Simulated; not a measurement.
# Ir3Cl, r2SCAN50: a self-consistent calculation at fixed positions

Program: an electronic-structure code (development build), plane waves with its own PAW datasets. The cell is a known structure type with other elements put in, at an estimated volume. It was generated, and needn't be a real material.

## Input

Lengths are in Å, energies in eV and positions fractional. Keys for the starting density, mixing and convergence are left out.

```yaml
crystal:
  lattice:
    - [4.062053, 0.0, 0.0]
    - [0.0, 4.062053, 0.0]
    - [0.0, 0.0, 4.062053]
  atoms:
    - { symbol: Ir, position: [0.0, 0.5, 0.5] }
    - { symbol: Ir, position: [0.5, 0.0, 0.5] }
    - { symbol: Ir, position: [0.5, 0.5, 0.0] }
    - { symbol: Cl, position: [0.0, 0.0, 0.0] }
kpoints:
  mp_grid: { grid: [3, 3, 3], shift: [0, 0, 0] }
magnetization:
  spin_polarized: false
scf:
  occupations: { method: fermi_dirac }
hamiltonian:
  pseudopotentials: { kind: paw }
  xc: r2scan50
basis:
  ecutwfc: 500
```

## Result

The hybrid ran on the mesh above. Its free energy and density were then corrected to a 5×5×5 mesh, by adding the change that an r2SCAN run showed between the two meshes.

- Free energy: -36898.1130 eV per cell, -9224.5282 eV per atom (its zero depends on the PAW datasets)
- Valence electrons: 58
- k-points at the start of the run: 4
- Spin: not polarised

Electrons near each atom are the smooth valence density's integral over a sphere (radii in Å: Ir 1.40, Cl 1.28). The spheres may overlap, only waves up to 11 Å⁻¹ are summed, and the values aren't ionic charges.

| Atom | Electrons |
|---|---|
| Ir 1 | 15.74 |
| Ir 2 | 15.74 |
| Ir 3 | 15.74 |
| Cl 4 | 6.13 |

Long-wave Fourier components of the smooth valence density, as its integral over the cell times exp(-iG·r), in electrons:

| h k l | d, Å | Re | Im |
|---|---|---|---|
| 0 0 1 | 4.062 | -7.88 | 0.00 |
| 0 1 0 | 4.062 | -7.88 | 0.00 |
| 1 0 0 | 4.062 | -7.88 | 0.00 |
| 0 1 1 | 2.872 | -6.24 | 0.00 |
| 0 1 -1 | 2.872 | -6.24 | 0.00 |
| 1 0 1 | 2.872 | -6.24 | 0.00 |
| 1 0 -1 | 2.872 | -6.24 | 0.00 |
| 1 1 0 | 2.872 | -6.24 | 0.00 |
| 1 -1 0 | 2.872 | -6.24 | 0.00 |
| 1 1 1 | 2.345 | 24.3 | 0.00 |
| 1 1 -1 | 2.345 | 24.3 | 0.00 |
| 1 -1 1 | 2.345 | 24.3 | 0.00 |
| 1 -1 -1 | 2.345 | 24.3 | 0.00 |
| 0 0 2 | 2.031 | 19.0 | 0.00 |

This state isn't known to be the ground state.
